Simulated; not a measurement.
# NiFe, a composed functional: a self-consistent calculation at fixed positions

Program: an electronic-structure code (development build), plane waves with its own PAW datasets. The cell is a known structure type with other elements put in, then strained and with its atoms displaced. It was generated, and needn't be a real material.

## Input

Lengths are in Å, energies in eV and positions fractional. Keys for the starting density, mixing and convergence are left out.

```yaml
crystal:
  lattice:
    - [2.771101, -0.041688, 0.042621]
    - [-0.041688, 2.831249, 0.067411]
    - [0.042621, 0.067411, 2.847988]
  atoms:
    - { symbol: Ni, position: [0.013415, 0.06334, 0.010544] }
    - { symbol: Fe, position: [0.499037, 0.373117, 0.55806] }
kpoints:
  mp_grid: { grid: [6, 6, 6], shift: [0.5, 0.0, 0.0] }
magnetization:
  spin_polarized: false
scf:
  occupations: { method: methfessel_paxton, width: 0.1229 }
  lower_state_search: "off"
hamiltonian:
  pseudopotentials: { kind: paw }
  xc:
    exchange: { pbe: { weight: 1.0, kappa: 0.96, mu: 0.2119 } }
    correlation: pbe
basis:
  ecutwfc: 420
```

## Result

- Free energy: -10315.3676 eV per cell, -5157.6838 eV per atom (its zero depends on the PAW datasets)
- Energy extrapolated to zero smearing: -10315.3673 eV per cell
- Valence electrons: 34
- k-points at the start of the run: 108
- Spin: not polarised

Electrons near each atom are the smooth valence density's integral over a sphere (radii in Å: Ni 1.38, Fe 1.40). The spheres may overlap, only waves up to 11 Å⁻¹ are summed, and the values aren't ionic charges.

| Atom | Electrons |
|---|---|
| Ni 1 | 18.37 |
| Fe 2 | 16.40 |

Long-wave Fourier components of the smooth valence density, as its integral over the cell times exp(-iG·r), in electrons:

| h k l | d, Å | Re | Im |
|---|---|---|---|
| 0 0 1 | 2.845 | 2.85 | 3.10 |
| 0 1 0 | 2.828 | 4.45 | -13.1 |
| 1 0 0 | 2.769 | 2.10 | -1.17 |
| 0 1 1 | 2.056 | 17.3 | -1.17 |
| 1 0 1 | 2.016 | 18.2 | -4.53 |
| 1 -1 0 | 2.010 | 15.8 | -2.74 |
| 0 1 -1 | 1.959 | 12.9 | 4.16 |
| 1 0 -1 | 1.954 | 17.8 | 2.77 |
| 1 1 0 | 1.949 | 14.7 | 1.13 |
| 1 1 1 | 1.651 | 1.30 | -7.41 |
| 1 -1 -1 | 1.650 | 1.93 | 6.00 |
| 1 -1 1 | 1.633 | 5.64 | 8.20 |
| 1 1 -1 | 1.568 | 5.03 | -9.11 |
| 0 0 2 | 1.422 | 11.3 | -4.60 |

This state isn't known to be the ground state.
